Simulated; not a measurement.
# Ge4LiFe6, BLYP: a self-consistent calculation at fixed positions

Program: an electronic-structure code (development build), plane waves with its own PAW datasets. The cell is strained, with displaced atoms. It was generated, and needn't be a real material.

## Input

Lengths are in Å, energies in eV and positions fractional. Keys for the starting density, mixing and convergence are left out.

```yaml
crystal:
  lattice:
    - [4.937347, -0.027611, 0.028693]
    - [-2.492586, 4.388703, 0.025765]
    - [0.053214, -2.856431, 6.619654]
  atoms:
    - { symbol: Ge, position: [0.302981, 0.641456, 0.991795] }
    - { symbol: Ge, position: [0.574325, 0.271675, 0.962477] }
    - { symbol: Li, position: [0.024792, 0.035876, 0.999956] }
    - { symbol: Fe, position: [0.648058, 0.744754, 0.326826] }
    - { symbol: Fe, position: [0.581947, 0.206508, 0.298937] }
    - { symbol: Fe, position: [0.05784, 0.703622, 0.277413] }
    - { symbol: Fe, position: [0.355329, 0.308693, 0.703402] }
    - { symbol: Fe, position: [0.862077, 0.276845, 0.707827] }
    - { symbol: Fe, position: [0.393501, 0.827865, 0.710589] }
    - { symbol: Ge, position: [0.102544, 0.252034, 0.344755] }
    - { symbol: Ge, position: [0.866106, 0.735538, 0.536976] }
kpoints:
  mp_grid: { grid: [4, 5, 3], shift: [0.0, 0.0, 0.0] }
magnetization:
  spin_polarized: false
scf:
  occupations: { method: fermi_dirac }
  lower_state_search: "off"
hamiltonian:
  pseudopotentials: { kind: paw }
  xc: blyp
basis:
  ecutwfc: 420
```

## Result

- Free energy: -44348.9060 eV per cell, -4031.7187 eV per atom (its zero depends on the PAW datasets)
- Energy extrapolated to zero smearing: -44348.5859 eV per cell
- Valence electrons: 155
- k-points at the start of the run: 31
- Spin: not polarised

Electrons near each atom are the smooth valence density's integral over a sphere (radii in Å: Ge 1.40, Li 1.40, Fe 1.40). The spheres may overlap, only waves up to 11 Å⁻¹ are summed, and the values aren't ionic charges.

| Atom | Electrons |
|---|---|
| Ge 1 | 13.38 |
| Ge 2 | 13.66 |
| Li 3 | 2.94 |
| Fe 4 | 16.69 |
| Fe 5 | 16.07 |
| Fe 6 | 16.50 |
| Fe 7 | 16.09 |
| Fe 8 | 16.03 |
| Fe 9 | 16.17 |
| Ge 10 | 13.29 |
| Ge 11 | 14.30 |

Long-wave Fourier components of the smooth valence density, as its integral over the cell times exp(-iG·r), in electrons:

| h k l | d, Å | Re | Im |
|---|---|---|---|
| 0 0 1 | 6.645 | -17.5 | -2.97 |
| 0 1 -1 | 4.256 | -20.9 | -6.90 |
| 1 -1 0 | 4.221 | -10.7 | -4.23 |
| 1 0 0 | 4.200 | -12.2 | -0.39 |
| 0 1 0 | 4.033 | -8.99 | -3.45 |
| 1 -1 1 | 3.966 | -25.9 | -6.74 |
| 1 0 -1 | 3.905 | -26.5 | -2.06 |
| 0 0 2 | 3.323 | -33.1 | 13.3 |
| 1 0 1 | 3.277 | -4.20 | -23.9 |
| 1 -1 -1 | 3.263 | -7.00 | 8.78 |
| 0 1 -2 | 3.258 | -8.68 | 13.2 |
| 0 1 1 | 2.974 | 8.97 | -7.21 |
| 1 -1 2 | 2.932 | 12.6 | 1.08 |
| 1 0 -2 | 2.890 | 8.94 | 6.61 |

This state isn't known to be the ground state.
